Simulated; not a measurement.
# Ag2InLuGa2B2O6, a composed functional: a self-consistent calculation at fixed positions

Program: an electronic-structure code (development build), plane waves with its own PAW datasets. The cell is a stack of two films. It was generated, and needn't be a real material.

## Input

Lengths are in Å, energies in eV and positions fractional. Keys for the starting density, mixing and convergence are left out.

```yaml
crystal:
  lattice:
    - [4.713881, 0.103218, -0.066563]
    - [2.446327, 4.094781, 0.099217]
    - [-0.130963, 0.301021, 9.74309]
  atoms:
    - { symbol: Ag, position: [0.90304, 0.55943, 0.170267] }
    - { symbol: Ag, position: [0.576111, 0.216139, 0.405945] }
    - { symbol: In, position: [0.568523, 0.221543, 0.056133] }
    - { symbol: Lu, position: [0.245505, 0.884004, 0.287482] }
    - { symbol: Ga, position: [0.762711, 0.196431, 0.769937] }
    - { symbol: Ga, position: [0.412244, 0.868205, 0.541645] }
    - { symbol: B, position: [0.087183, 0.541277, 0.652827] }
    - { symbol: B, position: [0.433641, 0.862223, 0.891209] }
    - { symbol: O, position: [0.407487, 0.231444, 0.661826] }
    - { symbol: O, position: [0.095017, 0.826206, 0.653819] }
    - { symbol: O, position: [0.790985, 0.535874, 0.653794] }
    - { symbol: O, position: [0.12862, 0.163501, 0.890962] }
    - { symbol: O, position: [0.438738, 0.558342, 0.893609] }
    - { symbol: O, position: [0.729418, 0.864115, 0.897445] }
kpoints:
  mp_grid: { grid: [5, 5, 2], shift: [0.0, 0.0, 0.5] }
magnetization:
  spin_polarized: false
scf:
  occupations: { method: fermi_dirac, width: 0.031 }
  lower_state_search: "off"
hamiltonian:
  pseudopotentials: { kind: paw }
  xc:
    exchange: { pbe: { weight: 1.0, kappa: 1.261, mu: 0.2348 } }
    correlation: { pbe: { weight: 1.0, beta: 0.0508 } }
basis:
  ecutwfc: 420
```

## Result

- Free energy: -46970.6975 eV per cell, -3355.0498 eV per atom (its zero depends on the PAW datasets)
- Energy extrapolated to zero smearing: -46970.6941 eV per cell
- Valence electrons: 144
- k-points at the start of the run: 25
- Spin: not polarised

Electrons near each atom are the smooth valence density's integral over a sphere (radii in Å: Ag 1.40, In 1.40, Lu 1.40, Ga 1.40, B 1.15, O 0.95). The spheres may overlap, only waves up to 11 Å⁻¹ are summed, and the values aren't ionic charges.

| Atom | Electrons |
|---|---|
| Ag 1 | 18.15 |
| Ag 2 | 18.16 |
| In 3 | 11.59 |
| Lu 4 | 22.95 |
| Ga 5 | 12.76 |
| Ga 6 | 12.58 |
| B 7 | 4.91 |
| B 8 | 4.98 |
| O 9 | 5.89 |
| O 10 | 5.93 |
| O 11 | 5.92 |
| O 12 | 5.85 |
| O 13 | 5.89 |
| O 14 | 5.88 |

Long-wave Fourier components of the smooth valence density, as its integral over the cell times exp(-iG·r), in electrons:

| h k l | d, Å | Re | Im |
|---|---|---|---|
| 0 0 1 | 9.725 | -6.30 | -8.62 |
| 0 0 2 | 4.862 | -17.4 | 2.76 |
| 1 1 0 | 4.150 | 9.86 | -2.56 |
| 0 1 0 | 4.034 | 14.6 | -3.61 |
| 1 0 0 | 3.989 | -17.5 | 1.47 |
| 1 1 1 | 3.826 | -13.6 | 7.18 |
| 0 1 1 | 3.814 | -1.93 | -4.89 |
| 1 1 -1 | 3.807 | -1.63 | 0.62 |
| 1 0 -1 | 3.767 | 25.5 | 15.0 |
| 0 1 -1 | 3.644 | -24.4 | -3.06 |
| 1 0 1 | 3.619 | 0.34 | 10.2 |
| 0 0 3 | 3.242 | 3.33 | 9.50 |
| 0 1 2 | 3.208 | 11.0 | 12.0 |
| 1 0 -2 | 3.174 | -31.1 | 20.0 |

This state isn't known to be the ground state.
